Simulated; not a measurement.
# Al2LuGe2, PBEsol: a self-consistent calculation at fixed positions

Program: an electronic-structure code (development build), plane waves with its own PAW datasets. The cell is strained, with displaced atoms. It was generated, and needn't be a real material.

## Input

Lengths are in Å, energies in eV and positions fractional. Keys for the starting density, mixing and convergence are left out.

```yaml
crystal:
  lattice:
    - [4.103389, 0.00017, 0.000454]
    - [-2.051547, 3.553893, 0.000179]
    - [0.000721, 0.000745, 6.525457]
  atoms:
    - { symbol: Al, position: [0.314792, 0.694336, 0.612879] }
    - { symbol: Al, position: [0.684163, 0.318618, 0.362859] }
    - { symbol: Lu, position: [0.956449, 0.982844, 0.005738] }
    - { symbol: Ge, position: [0.288496, 0.672107, 0.237462] }
    - { symbol: Ge, position: [0.679512, 0.32928, 0.748801] }
kpoints:
  mp_grid: { grid: [5, 5, 3], shift: [0.0, 0.0, 0.5] }
magnetization:
  spin_polarized: false
scf:
  occupations: { method: fermi_dirac }
  lower_state_search: "off"
hamiltonian:
  pseudopotentials: { kind: paw }
  xc: pbesol
basis:
  ecutwfc: 420
```

## Result

- Free energy: -24168.8798 eV per cell, -4833.7760 eV per atom (its zero depends on the PAW datasets)
- Energy extrapolated to zero smearing: -24168.8549 eV per cell
- Valence electrons: 59
- k-points at the start of the run: 38
- Spin: not polarised

Electrons near each atom are the smooth valence density's integral over a sphere (radii in Å: Al 1.40, Lu 1.40, Ge 1.40). The spheres may overlap, only waves up to 11 Å⁻¹ are summed, and the values aren't ionic charges.

| Atom | Electrons |
|---|---|
| Al 1 | 2.27 |
| Al 2 | 2.34 |
| Lu 3 | 22.93 |
| Ge 4 | 13.45 |
| Ge 5 | 13.33 |

Long-wave Fourier components of the smooth valence density, as its integral over the cell times exp(-iG·r), in electrons:

| h k l | d, Å | Re | Im |
|---|---|---|---|
| 0 0 1 | 6.526 | 20.5 | -1.01 |
| 0 1 0 | 3.554 | 7.92 | 2.10 |
| 1 0 0 | 3.554 | 10.3 | 4.38 |
| 1 -1 0 | 3.554 | 3.06 | 1.56 |
| 0 0 2 | 3.263 | -2.37 | -3.07 |
| 1 0 1 | 3.121 | -0.69 | 1.50 |
| 0 1 1 | 3.121 | 34.2 | 1.92 |
| 1 -1 1 | 3.121 | 31.5 | 4.38 |
| 0 1 -1 | 3.121 | 0.57 | 3.25 |
| 1 -1 -1 | 3.121 | 3.16 | 2.54 |
| 1 0 -1 | 3.121 | 34.7 | 6.48 |
| 1 0 2 | 2.404 | 18.8 | 3.77 |
| 0 1 2 | 2.404 | 23.8 | 1.25 |
| 1 -1 2 | 2.404 | 26.6 | 3.67 |

This state isn't known to be the ground state.
